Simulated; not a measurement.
# Sb3Lu, a composed functional: a self-consistent calculation at fixed positions

Program: an electronic-structure code (development build), plane waves with its own PAW datasets. The cell is a known structure type with other elements put in, then strained and with its atoms displaced. It was generated, and needn't be a real material.

## Input

Lengths are in Å, energies in eV and positions fractional. Keys for the starting density, mixing and convergence are left out.

```yaml
crystal:
  lattice:
    - [4.404537, -0.025576, -0.012118]
    - [-0.025576, 4.463603, 0.02727]
    - [-0.012118, 0.02727, 4.426218]
  atoms:
    - { symbol: Sb, position: [0.056719, 0.533289, 0.452129] }
    - { symbol: Sb, position: [0.409027, 0.005575, 0.497742] }
    - { symbol: Sb, position: [0.457554, 0.438002, 0.998007] }
    - { symbol: Lu, position: [0.013932, 0.979066, 0.982492] }
kpoints:
  mp_grid: { grid: [4, 4, 4], shift: [0.0, 0.5, 0.0] }
magnetization:
  spin_polarized: false
scf:
  occupations: { method: fermi_dirac, width: 0.0207 }
  lower_state_search: "off"
hamiltonian:
  pseudopotentials: { kind: paw }
  xc: { exchange: { pbe: 0.19, rpw86: 0.81 }, correlation: pbe }
basis:
  ecutwfc: 420
```

## Result

- Free energy: -34362.2334 eV per cell, -8590.5583 eV per atom (its zero depends on the PAW datasets)
- Energy extrapolated to zero smearing: -34362.2308 eV per cell
- Valence electrons: 70
- k-points at the start of the run: 32
- Spin: not polarised

Electrons near each atom are the smooth valence density's integral over a sphere (radii in Å: Sb 1.40, Lu 1.40). The spheres may overlap, only waves up to 11 Å⁻¹ are summed, and the values aren't ionic charges.

| Atom | Electrons |
|---|---|
| Sb 1 | 13.44 |
| Sb 2 | 13.46 |
| Sb 3 | 13.37 |
| Lu 4 | 23.16 |

Long-wave Fourier components of the smooth valence density, as its integral over the cell times exp(-iG·r), in electrons:

| h k l | d, Å | Re | Im |
|---|---|---|---|
| 0 1 0 | 4.463 | 10.0 | 0.34 |
| 0 0 1 | 4.426 | 9.50 | -1.15 |
| 1 0 0 | 4.404 | 10.5 | -15.0 |
| 0 1 1 | 3.162 | 8.57 | 1.61 |
| 1 -1 0 | 3.153 | 9.67 | -8.99 |
| 1 0 -1 | 3.130 | 8.82 | 4.64 |
| 0 1 -1 | 3.124 | 7.79 | -7.04 |
| 1 1 0 | 3.117 | 9.10 | 6.49 |
| 1 0 1 | 3.114 | 7.21 | 3.34 |
| 1 -1 -1 | 2.583 | 35.9 | -5.16 |
| 1 1 1 | 2.554 | 35.2 | 9.10 |
| 1 -1 1 | 2.553 | 36.8 | 3.06 |
| 1 1 -1 | 2.543 | 33.0 | 1.54 |
| 0 2 0 | 2.232 | 30.9 | 5.08 |

This state isn't known to be the ground state.
